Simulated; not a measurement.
# Nd4In2Se10, a composed functional: a self-consistent calculation at fixed positions

Program: an electronic-structure code (development build), plane waves with its own PAW datasets. The cell is a known structure type with other elements put in, at an estimated volume. It was generated, and needn't be a real material.

## Input

Lengths are in Å, energies in eV and positions fractional. Keys for the starting density, mixing and convergence are left out.

```yaml
crystal:
  lattice:
    - [7.985401, 0.0, 0.0]
    - [0.0, 11.525873, 0.0]
    - [0.0, 0.0, 4.03498]
  atoms:
    - { symbol: Nd, position: [0.43909, 0.16988, 0.5] }
    - { symbol: Nd, position: [0.56091, 0.83012, 0.5] }
    - { symbol: Nd, position: [0.93909, 0.33012, 0.5] }
    - { symbol: Nd, position: [0.06091, 0.66988, 0.5] }
    - { symbol: In, position: [0.0, 0.0, 0.0] }
    - { symbol: In, position: [0.5, 0.5, 0.0] }
    - { symbol: Se, position: [0.8162, 0.0772, 0.5] }
    - { symbol: Se, position: [0.1838, 0.9228, 0.5] }
    - { symbol: Se, position: [0.3162, 0.4228, 0.5] }
    - { symbol: Se, position: [0.6838, 0.5772, 0.5] }
    - { symbol: Se, position: [0.1544, 0.20048, 0.0] }
    - { symbol: Se, position: [0.8456, 0.79952, 0.0] }
    - { symbol: Se, position: [0.6544, 0.29952, 0.0] }
    - { symbol: Se, position: [0.3456, 0.70048, 0.0] }
    - { symbol: Se, position: [0.5, 0.0, 0.0] }
    - { symbol: Se, position: [0.0, 0.5, 0.0] }
kpoints:
  mp_grid: { grid: [3, 2, 5], shift: [0.0, 0.0, 0.5] }
magnetization:
  spin_polarized: false
scf:
  occupations: { method: fermi_dirac, width: 0.0127 }
  lower_state_search: standard
hamiltonian:
  pseudopotentials: { kind: paw }
  xc: { exchange: r2scan, correlation: pbe }
basis:
  ecutwfc: 500
```

## Result

- Free energy: -95389.6652 eV per cell, -5961.8541 eV per atom (its zero depends on the PAW datasets)
- Energy extrapolated to zero smearing: -95389.6544 eV per cell
- Valence electrons: 242
- k-points at the start of the run: 12
- Spin: not polarised

Electrons near each atom are the smooth valence density's integral over a sphere (radii in Å: Nd 1.40, In 1.40, Se 1.40). The spheres may overlap, only waves up to 11 Å⁻¹ are summed, and the values aren't ionic charges.

| Atom | Electrons |
|---|---|
| Nd 1 | 11.43 |
| Nd 2 | 11.43 |
| Nd 3 | 11.43 |
| Nd 4 | 11.43 |
| In 5 | 11.53 |
| In 6 | 11.53 |
| Se 7 | 15.12 |
| Se 8 | 15.12 |
| Se 9 | 15.12 |
| Se 10 | 15.12 |
| Se 11 | 15.17 |
| Se 12 | 15.17 |
| Se 13 | 15.17 |
| Se 14 | 15.17 |
| Se 15 | 15.21 |
| Se 16 | 15.21 |

Long-wave Fourier components of the smooth valence density, as its integral over the cell times exp(-iG·r), in electrons:

| h k l | d, Å | Re | Im |
|---|---|---|---|
| 1 1 0 | 6.564 | 3.76 | 0.00 |
| 1 -1 0 | 6.564 | 3.76 | 0.00 |
| 0 2 0 | 5.763 | 12.8 | 0.00 |
| 1 2 0 | 4.673 | 2.56 | 0.00 |
| 1 -2 0 | 4.673 | -2.56 | 0.00 |
| 0 0 1 | 4.035 | 9.24 | 0.00 |
| 2 0 0 | 3.993 | 16.2 | 0.00 |
| 2 1 0 | 3.773 | -6.98 | 0.00 |
| 2 -1 0 | 3.773 | 6.98 | 0.00 |
| 1 3 0 | 3.462 | 1.82 | 0.00 |
| 1 -3 0 | 3.462 | 1.82 | 0.00 |
| 1 1 1 | 3.437 | -2.22 | 0.00 |
| 1 1 -1 | 3.437 | -2.22 | 0.00 |
| 1 -1 1 | 3.437 | -2.22 | 0.00 |

This state isn't known to be the ground state.
